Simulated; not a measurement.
# ScGe2, PBE with spin-orbit coupling: a self-consistent calculation at fixed positions

Program: an electronic-structure code (development build), plane waves with its own PAW datasets. The cell is a known structure type with other elements put in, then strained and with its atoms displaced. It was generated, and needn't be a real material.

## Input

Lengths are in Å, energies in eV and positions fractional. Keys for the starting density, mixing and convergence are left out.

```yaml
crystal:
  lattice:
    - [1.839957, 3.268233, -0.019712]
    - [-1.860041, 3.279829, -0.051461]
    - [0.033571, -0.04345, 3.92224]
  atoms:
    - { symbol: Sc, position: [0.97002, 0.003835, 0.000368] }
    - { symbol: Ge, position: [0.332251, 0.360565, 0.490623] }
    - { symbol: Ge, position: [0.612298, 0.715001, 0.500945] }
kpoints:
  mp_grid: { grid: [6, 6, 5], shift: [0.5, 0.5, 0.0] }
magnetization:
  noncollinear: true
  spin_orbit: true
scf:
  occupations: { method: methfessel_paxton, width: 0.0122 }
hamiltonian:
  pseudopotentials: { kind: paw_fr }
  xc: pbe
basis:
  ecutwfc: 420
```

## Result

- Free energy: -10724.6032 eV per cell, -3574.8677 eV per atom (its zero depends on the PAW datasets)
- Energy extrapolated to zero smearing: -10724.6032 eV per cell
- Valence electrons: 39
- k-points at the start of the run: 90
- Spin: spinor wavefunctions, with every site's spin moment under 0.01 μB

Electrons near each atom are the smooth valence density's integral over a sphere (radii in Å: Sc 1.40, Ge 1.40). The spheres may overlap, only waves up to 11 Å⁻¹ are summed, and the values aren't ionic charges.

| Atom | Electrons |
|---|---|
| Sc 1 | 9.66 |
| Ge 2 | 14.00 |
| Ge 3 | 13.99 |

Long-wave Fourier components of the smooth valence density, as its integral over the cell times exp(-iG·r), in electrons:

| h k l | d, Å | Re | Im |
|---|---|---|---|
| 0 0 1 | 3.921 | -14.4 | -0.60 |
| 1 1 0 | 3.273 | -1.59 | 1.67 |
| 0 1 0 | 3.229 | -1.93 | 1.96 |
| 1 0 0 | 3.213 | -6.08 | -0.97 |
| 1 1 -1 | 2.540 | 12.0 | 0.32 |
| 0 1 -1 | 2.525 | 13.3 | -2.24 |
| 1 0 1 | 2.490 | 15.6 | 3.08 |
| 1 1 1 | 2.486 | 12.8 | 0.58 |
| 1 0 -1 | 2.480 | 16.4 | 2.68 |
| 0 1 1 | 2.462 | 12.1 | -1.61 |
| 0 0 2 | 1.961 | 18.2 | 0.74 |
| 1 2 0 | 1.885 | 17.0 | -3.57 |
| 2 1 0 | 1.875 | 16.7 | 2.76 |
| 1 -1 0 | 1.850 | 15.7 | 6.07 |

This state isn't known to be the ground state.
